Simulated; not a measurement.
# Se4Co4, r2SCAN: a self-consistent calculation at fixed positions

Program: an electronic-structure code (development build), plane waves with its own PAW datasets. The cell is disordered. It was generated, and needn't be a real material.

## Input

Lengths are in Å, energies in eV and positions fractional. Keys for the starting density, mixing and convergence are left out.

```yaml
crystal:
  lattice:
    - [4.748511, 0.140014, 0.063765]
    - [0.297078, 5.085529, -1.279561]
    - [-0.357616, 0.58455, 5.276909]
  atoms:
    - { symbol: Se, position: [0.23066, 0.411845, 0.738641] }
    - { symbol: Se, position: [0.84014, 0.502707, 0.409412] }
    - { symbol: Se, position: [0.977475, 0.945623, 0.343784] }
    - { symbol: Se, position: [0.358216, 0.596771, 0.193237] }
    - { symbol: Co, position: [0.759326, 0.345137, 0.931814] }
    - { symbol: Co, position: [0.994452, 0.874415, 0.814725] }
    - { symbol: Co, position: [0.510357, 0.982509, 0.580836] }
    - { symbol: Co, position: [0.399526, 0.072022, 0.112689] }
kpoints:
  mp_grid: { grid: [4, 4, 4], shift: [0.0, 0.0, 0.0] }
magnetization:
  spin_polarized: false
scf:
  occupations: { method: fermi_dirac, width: 0.0277 }
  lower_state_search: "off"
hamiltonian:
  pseudopotentials: { kind: paw }
  xc: r2scan
basis:
  ecutwfc: 500
```

## Result

- Free energy: -42430.0586 eV per cell, -5303.7573 eV per atom (its zero depends on the PAW datasets)
- Energy extrapolated to zero smearing: -42430.0379 eV per cell
- Valence electrons: 132
- k-points at the start of the run: 36
- Spin: not polarised

Electrons near each atom are the smooth valence density's integral over a sphere (radii in Å: Se 1.40, Co 1.39). The spheres may overlap, only waves up to 11 Å⁻¹ are summed, and the values aren't ionic charges.

| Atom | Electrons |
|---|---|
| Se 1 | 15.13 |
| Se 2 | 15.08 |
| Se 3 | 15.14 |
| Se 4 | 15.17 |
| Co 5 | 16.41 |
| Co 6 | 16.38 |
| Co 7 | 16.37 |
| Co 8 | 16.37 |

Long-wave Fourier components of the smooth valence density, as the integral over the cell of the density times exp(-iG·r), in electrons:

| h k l | d, Å | Re | Im |
|---|---|---|---|
| 0 0 1 | 5.265 | 2.69 | -0.22 |
| 0 1 0 | 5.187 | 7.17 | -1.32 |
| 1 0 0 | 4.731 | 2.49 | -2.92 |
| 0 1 -1 | 3.974 | -12.5 | -12.6 |
| 1 1 0 | 3.635 | 1.07 | 6.94 |
| 1 0 -1 | 3.591 | -3.31 | -14.7 |
| 0 1 1 | 3.467 | 2.68 | -11.2 |
| 1 0 1 | 3.452 | -6.74 | 2.46 |
| 1 -1 0 | 3.371 | -10.1 | -15.4 |
| 1 1 -1 | 3.184 | 31.6 | 8.33 |
| 1 -1 1 | 2.919 | -5.16 | -7.72 |
| 1 1 1 | 2.830 | 4.94 | -6.28 |
| 1 -1 -1 | 2.765 | 2.91 | -7.15 |
| 0 0 2 | 2.633 | -9.34 | 6.07 |

This state isn't known to be the ground state. Spin polarisation was switched off, and a magnetic state may lie much lower.
